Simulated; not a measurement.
# Ba2Cl2Zn2, r2SCAN: a self-consistent calculation at fixed positions

Program: an electronic-structure code (development build), plane waves with its own PAW datasets. The cell is a known structure type with other elements put in, then strained and with its atoms displaced. It was generated, and needn't be a real material.

## Input

Lengths are in Å, energies in eV and positions fractional. Keys for the starting density, mixing and convergence are left out.

```yaml
crystal:
  lattice:
    - [2.339464, 4.056582, 0.050329]
    - [-2.313311, 4.041482, 0.008319]
    - [0.092726, 0.074737, 10.332761]
  atoms:
    - { symbol: Ba, position: [0.00478, 0.957858, 0.015764] }
    - { symbol: Ba, position: [0.022883, 0.040998, 0.502964] }
    - { symbol: Cl, position: [0.313158, 0.313559, 0.226279] }
    - { symbol: Cl, position: [0.697611, 0.602553, 0.725285] }
    - { symbol: Zn, position: [0.398083, 0.261349, 0.773043] }
    - { symbol: Zn, position: [0.643102, 0.721589, 0.255073] }
kpoints:
  mp_grid: { grid: [5, 5, 2], shift: [0.0, 0.5, 0.5] }
magnetization:
  spin_polarized: false
scf:
  occupations: { method: fermi_dirac, width: 0.0104 }
  lower_state_search: "off"
hamiltonian:
  pseudopotentials: { kind: paw }
  xc: r2scan
basis:
  ecutwfc: 500
```

## Result

- Free energy: -20751.9171 eV per cell, -3458.6529 eV per atom (its zero depends on the PAW datasets)
- Energy extrapolated to zero smearing: -20751.9161 eV per cell
- Valence electrons: 58
- k-points at the start of the run: 25
- Spin: not polarised

Electrons near each atom are the smooth valence density's integral over a sphere (radii in Å: Ba 1.40, Cl 1.28, Zn 1.40). The spheres may overlap, only waves up to 11 Å⁻¹ are summed, and the values aren't ionic charges.

| Atom | Electrons |
|---|---|
| Ba 1 | 7.31 |
| Ba 2 | 7.31 |
| Cl 3 | 6.24 |
| Cl 4 | 6.21 |
| Zn 5 | 11.03 |
| Zn 6 | 11.12 |

Long-wave Fourier components of the smooth valence density, as its integral over the cell times exp(-iG·r), in electrons:

| h k l | d, Å | Re | Im |
|---|---|---|---|
| 0 0 1 | 10.331 | 1.23 | -0.85 |
| 0 0 2 | 5.165 | -18.1 | -1.20 |
| 1 1 0 | 4.049 | -6.92 | -1.20 |
| 1 0 0 | 4.045 | -7.20 | 1.10 |
| 0 1 0 | 4.023 | 1.63 | -1.64 |
| 1 0 1 | 3.796 | 3.72 | -3.59 |
| 1 1 1 | 3.788 | -8.00 | 8.14 |
| 0 1 -1 | 3.759 | -11.8 | 0.82 |
| 1 1 -1 | 3.751 | 6.85 | 3.00 |
| 0 1 1 | 3.738 | 12.2 | -1.46 |
| 1 0 -1 | 3.738 | -5.58 | -0.19 |
| 0 0 3 | 3.444 | -3.04 | -0.22 |
| 1 0 2 | 3.220 | 23.4 | -5.04 |
| 1 1 2 | 3.209 | 19.2 | -1.72 |

This state isn't known to be the ground state.
